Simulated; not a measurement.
# BaEr2CoO5, BLYP: a self-consistent calculation at fixed positions

Program: an electronic-structure code (development build), plane waves with its own PAW datasets. The cell is a known structure type with other elements put in, at an estimated volume. It was generated, and needn't be a real material.

## Input

Lengths are in Å, energies in eV and positions fractional. Keys for the starting density, mixing and convergence are left out.

```yaml
crystal:
  lattice:
    - [0.0, 5.86180083, 0.0]
    - [3.76156222, 0.0, 0.0]
    - [1.88078111, 2.93090041, -5.81065967]
  atoms:
    - { symbol: Ba, position: [0.0, 0.0, 0.0] }
    - { symbol: Er, position: [0.7033, 0.2033, 0.5934] }
    - { symbol: Er, position: [0.2967, 0.7967, 0.4066] }
    - { symbol: Co, position: [0.5, 0.5, 0.0] }
    - { symbol: O, position: [0.5, 0.0, 0.0] }
    - { symbol: O, position: [0.11, 0.353, 0.294] }
    - { symbol: O, position: [0.596, 0.353, 0.294] }
    - { symbol: O, position: [0.89, 0.647, 0.706] }
    - { symbol: O, position: [0.404, 0.647, 0.706] }
kpoints:
  mp_grid: { grid: [4, 5, 3], shift: [0.5, 0.0, 0.5] }
magnetization:
  spin_polarized: false
scf:
  occupations: { method: methfessel_paxton, width: 0.0101 }
  lower_state_search: "off"
hamiltonian:
  pseudopotentials: { kind: paw }
  xc: blyp
basis:
  ecutwfc: 420
```

## Result

- Free energy: -38176.5253 eV per cell, -4241.8361 eV per atom (its zero depends on the PAW datasets)
- Energy extrapolated to zero smearing: -38176.5252 eV per cell
- Valence electrons: 101
- k-points at the start of the run: 30
- Spin: not polarised

Electrons near each atom are the smooth valence density's integral over a sphere (radii in Å: Ba 1.40, Er 1.40, Co 1.39, O 0.95). The spheres may overlap, only waves up to 11 Å⁻¹ are summed, and the values aren't ionic charges.

| Atom | Electrons |
|---|---|
| Ba 1 | 7.36 |
| Er 2 | 20.06 |
| Er 3 | 20.06 |
| Co 4 | 16.96 |
| O 5 | 5.75 |
| O 6 | 5.63 |
| O 7 | 5.64 |
| O 8 | 5.63 |
| O 9 | 5.64 |

Long-wave Fourier components of the smooth valence density, as its integral over the cell times exp(-iG·r), in electrons:

| h k l | d, Å | Re | Im |
|---|---|---|---|
| 0 0 1 | 5.811 | -9.87 | 0.00 |
| 1 0 0 | 5.234 | -25.3 | 0.00 |
| 1 0 1 | 5.234 | -25.3 | 0.00 |
| 0 1 0 | 3.579 | -6.78 | 0.00 |
| 0 1 1 | 3.579 | -6.78 | 0.00 |
| 1 0 2 | 3.232 | 10.6 | 0.00 |
| 1 0 -1 | 3.232 | 10.5 | 0.00 |
| 1 1 1 | 3.166 | -17.4 | 0.00 |
| 1 -1 0 | 3.166 | -17.4 | 0.00 |
| 2 0 1 | 2.931 | 30.8 | 0.00 |
| 0 0 2 | 2.905 | 15.8 | 0.00 |
| 1 1 0 | 2.780 | 33.5 | 0.00 |
| 1 1 2 | 2.780 | 33.5 | 0.00 |
| 1 -1 1 | 2.780 | 33.5 | 0.00 |

A later search on this cell and these settings reached a state 1.0 meV per atom lower, so the state above isn't the ground state.
